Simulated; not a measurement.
# Ni2Ti2, PBE with spin-orbit coupling: a self-consistent calculation at fixed positions

Program: an electronic-structure code (development build), plane waves with its own PAW datasets. The cell is a known structure type with other elements put in, at an estimated volume. It was generated, and needn't be a real material.

## Input

Lengths are in Å, energies in eV and positions fractional. Keys for the starting density, mixing and convergence are left out.

```yaml
crystal:
  lattice:
    - [2.934374, 2.934374, 0.0]
    - [0.0, 2.934374, 2.934374]
    - [2.934374, 0.0, 2.934374]
  atoms:
    - { symbol: Ni, position: [0.25, 0.25, 0.25], spin: 2, spin_axis: [0.70711, 0.0, 0.70711] }
    - { symbol: Ni, position: [0.75, 0.75, 0.75], spin: 2, spin_axis: [0.70711, 0.0, 0.70711] }
    - { symbol: Ti, position: [0.0, 0.0, 0.0], spin: 1, spin_axis: [0.70711, 0.0, 0.70711] }
    - { symbol: Ti, position: [0.5, 0.5, 0.5], spin: 1, spin_axis: [0.70711, 0.0, 0.70711] }
kpoints:
  mp_grid: { grid: [5, 5, 5], shift: [0.0, 0.0, 0.0] }
magnetization:
  noncollinear: true
  spin_orbit: true
scf:
  occupations: { method: fermi_dirac }
hamiltonian:
  pseudopotentials: { kind: paw_fr }
  xc: pbe
basis:
  ecutwfc: 420
```

## Result

- Free energy: -16680.8857 eV per cell, -4170.2214 eV per atom (its zero depends on the PAW datasets)
- Energy extrapolated to zero smearing: -16680.7956 eV per cell
- Valence electrons: 60
- k-points at the start of the run: 27
- Spin: spinor wavefunctions, with every site's spin moment under 0.01 μB

Electrons near each atom are the smooth valence density's integral over a sphere (radii in Å: Ni 1.38, Ti 1.40). The spheres may overlap, only waves up to 11 Å⁻¹ are summed, and the values aren't ionic charges.

| Atom | Electrons |
|---|---|
| Ni 1 | 18.05 |
| Ni 2 | 18.05 |
| Ti 3 | 11.36 |
| Ti 4 | 11.36 |

Long-wave Fourier components of the smooth valence density, as its integral over the cell times exp(-iG·r), in electrons:

| h k l | d, Å | Re | Im |
|---|---|---|---|
| 0 1 1 | 2.934 | -12.6 | 0.00 |
| 1 0 1 | 2.934 | -12.6 | 0.00 |
| 1 1 0 | 2.934 | -12.6 | 0.00 |
| 0 1 -1 | 2.075 | 31.5 | 0.00 |
| 1 0 -1 | 2.075 | 31.5 | 0.00 |
| 1 1 2 | 2.075 | 31.5 | 0.00 |
| 1 2 1 | 2.075 | 31.5 | 0.00 |
| 1 -1 0 | 2.075 | 31.5 | 0.00 |
| 2 1 1 | 2.075 | 31.5 | 0.00 |
| 0 0 2 | 1.694 | -10.2 | 0.00 |
| 0 2 0 | 1.694 | -10.2 | 0.00 |
| 2 0 0 | 1.694 | -10.2 | 0.00 |
| 2 2 2 | 1.694 | -10.2 | 0.00 |
| 0 2 2 | 1.467 | 20.8 | 0.00 |

This state isn't known to be the ground state.
